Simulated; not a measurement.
# Cs4Ni8Hg2, BLYP: a self-consistent calculation at fixed positions

Program: an electronic-structure code (development build), plane waves with its own PAW datasets. The cell is a known structure type with other elements put in, at an estimated volume. It was generated, and needn't be a real material.

## Input

Lengths are in Å, energies in eV and positions fractional. Keys for the starting density, mixing and convergence are left out.

```yaml
crystal:
  lattice:
    - [9.341128, 0.0, 0.0]
    - [-2.293255, 6.149934, 0.0]
    - [0.0, 0.0, 6.993446]
  atoms:
    - { symbol: Cs, position: [0.533, 0.343, 0.762] }
    - { symbol: Cs, position: [0.467, 0.657, 0.262] }
    - { symbol: Ni, position: [0.214, 0.272, 0.519] }
    - { symbol: Ni, position: [0.786, 0.728, 0.019] }
    - { symbol: Ni, position: [0.207, 0.245, 0.998] }
    - { symbol: Ni, position: [0.793, 0.755, 0.498] }
    - { symbol: Ni, position: [0.858, 0.276, 0.748] }
    - { symbol: Ni, position: [0.142, 0.724, 0.248] }
    - { symbol: Cs, position: [0.904, 0.225, 0.253] }
    - { symbol: Cs, position: [0.096, 0.775, 0.753] }
    - { symbol: Hg, position: [0.273, 0.092, 0.276] }
    - { symbol: Hg, position: [0.727, 0.908, 0.776] }
    - { symbol: Ni, position: [0.545, 0.187, 0.246] }
    - { symbol: Ni, position: [0.455, 0.813, 0.746] }
kpoints:
  mp_grid: { grid: [2, 3, 3], shift: [0.5, 0.0, 0.0] }
magnetization:
  spin_polarized: false
scf:
  occupations: { method: fermi_dirac }
  lower_state_search: "off"
hamiltonian:
  pseudopotentials: { kind: paw }
  xc: blyp
basis:
  ecutwfc: 420
```

## Result

- Free energy: -97209.3429 eV per cell, -6943.5245 eV per atom (its zero depends on the PAW datasets)
- Energy extrapolated to zero smearing: -97208.8571 eV per cell
- Valence electrons: 220
- k-points at the start of the run: 6
- Spin: not polarised

Electrons near each atom are the smooth valence density's integral over a sphere (radii in Å: Cs 1.40, Ni 1.38, Hg 1.40). The spheres may overlap, only waves up to 11 Å⁻¹ are summed, and the values aren't ionic charges.

| Atom | Electrons |
|---|---|
| Cs 1 | 6.70 |
| Cs 2 | 6.70 |
| Ni 3 | 17.43 |
| Ni 4 | 17.43 |
| Ni 5 | 17.28 |
| Ni 6 | 17.28 |
| Ni 7 | 17.34 |
| Ni 8 | 17.34 |
| Cs 9 | 6.71 |
| Cs 10 | 6.71 |
| Hg 11 | 18.96 |
| Hg 12 | 18.96 |
| Ni 13 | 17.25 |
| Ni 14 | 17.25 |

Long-wave Fourier components of the smooth valence density, as its integral over the cell times exp(-iG·r), in electrons:

| h k l | d, Å | Re | Im |
|---|---|---|---|
| 1 0 0 | 8.752 | -2.33 | 0.00 |
| 0 1 0 | 6.150 | 28.3 | 0.00 |
| 1 -1 0 | 6.142 | 27.8 | 0.00 |
| 1 0 1 | 5.463 | -41.2 | 5.61 |
| 1 0 -1 | 5.463 | 41.2 | 5.61 |
| 0 1 1 | 4.618 | -12.9 | 1.56 |
| 0 1 -1 | 4.618 | 12.9 | 1.56 |
| 1 -1 1 | 4.615 | -50.8 | -0.71 |
| 1 -1 -1 | 4.615 | 50.8 | -0.71 |
| 2 0 0 | 4.376 | -52.3 | 0.00 |
| 1 1 0 | 4.365 | -50.1 | 0.00 |
| 2 -1 0 | 4.356 | -11.6 | 0.00 |
| 2 0 1 | 3.710 | -23.7 | -4.89 |
| 2 0 -1 | 3.710 | 23.7 | -4.89 |

This state isn't known to be the ground state.
